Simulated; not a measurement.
# BiFeF8W2, r2SCAN: a self-consistent calculation at fixed positions

Program: an electronic-structure code (development build), plane waves with its own PAW datasets. The cell is a crystal's, with a point defect. It was generated, and needn't be a real material.

## Input

Lengths are in Å, energies in eV and positions fractional. Keys for the starting density, mixing and convergence are left out.

```yaml
crystal:
  lattice:
    - [0.018906, 5.2941, -0.014579]
    - [5.302202, 0.018906, 0.002307]
    - [2.658168, 2.671583, -5.522977]
  atoms:
    - { symbol: Bi, position: [0.99929, 0.997412, 0.010436] }
    - { symbol: Fe, position: [0.758062, 0.231679, 0.50449] }
    - { symbol: F, position: [0.248963, 0.364846, 0.812159] }
    - { symbol: F, position: [0.110383, 0.186767, 0.309434] }
    - { symbol: F, position: [0.933198, 0.829295, 0.808122] }
    - { symbol: F, position: [0.576488, 0.510423, 0.30601] }
    - { symbol: F, position: [0.486018, 0.888202, 0.694344] }
    - { symbol: F, position: [0.654738, 0.080001, 0.182295] }
    - { symbol: F, position: [0.831756, 0.434155, 0.678018] }
    - { symbol: F, position: [0.173079, 0.765921, 0.170653] }
    - { symbol: W, position: [0.494498, 0.508418, 0.997418] }
    - { symbol: W, position: [0.262417, 0.754168, 0.485405] }
kpoints:
  mp_grid: { grid: [4, 4, 3], shift: [0.0, 0.5, 0.0] }
magnetization:
  spin_polarized: false
scf:
  occupations: { method: fermi_dirac }
  lower_state_search: "off"
hamiltonian:
  pseudopotentials: { kind: paw }
  xc: r2scan
total_charge: 2
basis:
  ecutwfc: 500
```

## Result

- Free energy: -44176.5648 eV per cell, -3681.3804 eV per atom (its zero depends on the PAW datasets)
- Energy extrapolated to zero smearing: -44176.3998 eV per cell
- Valence electrons: 113
- k-points at the start of the run: 24
- Spin: not polarised

Electrons near each atom are the smooth valence density's integral over a sphere (radii in Å: Bi 1.40, Fe 1.40, F 0.96, W 1.40). The spheres may overlap, only waves up to 11 Å⁻¹ are summed, and the values aren't ionic charges.

| Atom | Electrons |
|---|---|
| Bi 1 | 13.61 |
| Fe 2 | 15.54 |
| F 3 | 6.78 |
| F 4 | 6.73 |
| F 5 | 6.76 |
| F 6 | 6.69 |
| F 7 | 6.72 |
| F 8 | 6.83 |
| F 9 | 6.69 |
| F 10 | 6.89 |
| W 11 | 11.72 |
| W 12 | 11.71 |

Long-wave Fourier components of the smooth valence density, as its integral over the cell times exp(-iG·r), in electrons:

| h k l | d, Å | Re | Im |
|---|---|---|---|
| 0 0 1 | 5.517 | -1.40 | -0.91 |
| 1 0 1 | 4.783 | 0.29 | -4.44 |
| 0 1 0 | 4.781 | 2.68 | -2.30 |
| 0 1 1 | 4.777 | -0.21 | 3.06 |
| 1 0 0 | 4.763 | 1.89 | 2.75 |
| 1 1 1 | 3.760 | -2.32 | -2.11 |
| 1 -1 0 | 3.733 | -2.95 | 3.16 |
| 1 1 2 | 3.112 | 33.9 | -0.62 |
| 1 1 0 | 3.102 | 34.0 | -0.98 |
| 1 -1 1 | 3.098 | 32.7 | -2.85 |
| 1 -1 -1 | 3.085 | 33.4 | -0.61 |
| 1 0 2 | 3.028 | 8.38 | 7.10 |
| 0 1 -1 | 3.023 | 5.82 | 11.4 |
| 0 1 2 | 3.021 | 5.76 | -10.3 |

This state isn't known to be the ground state.
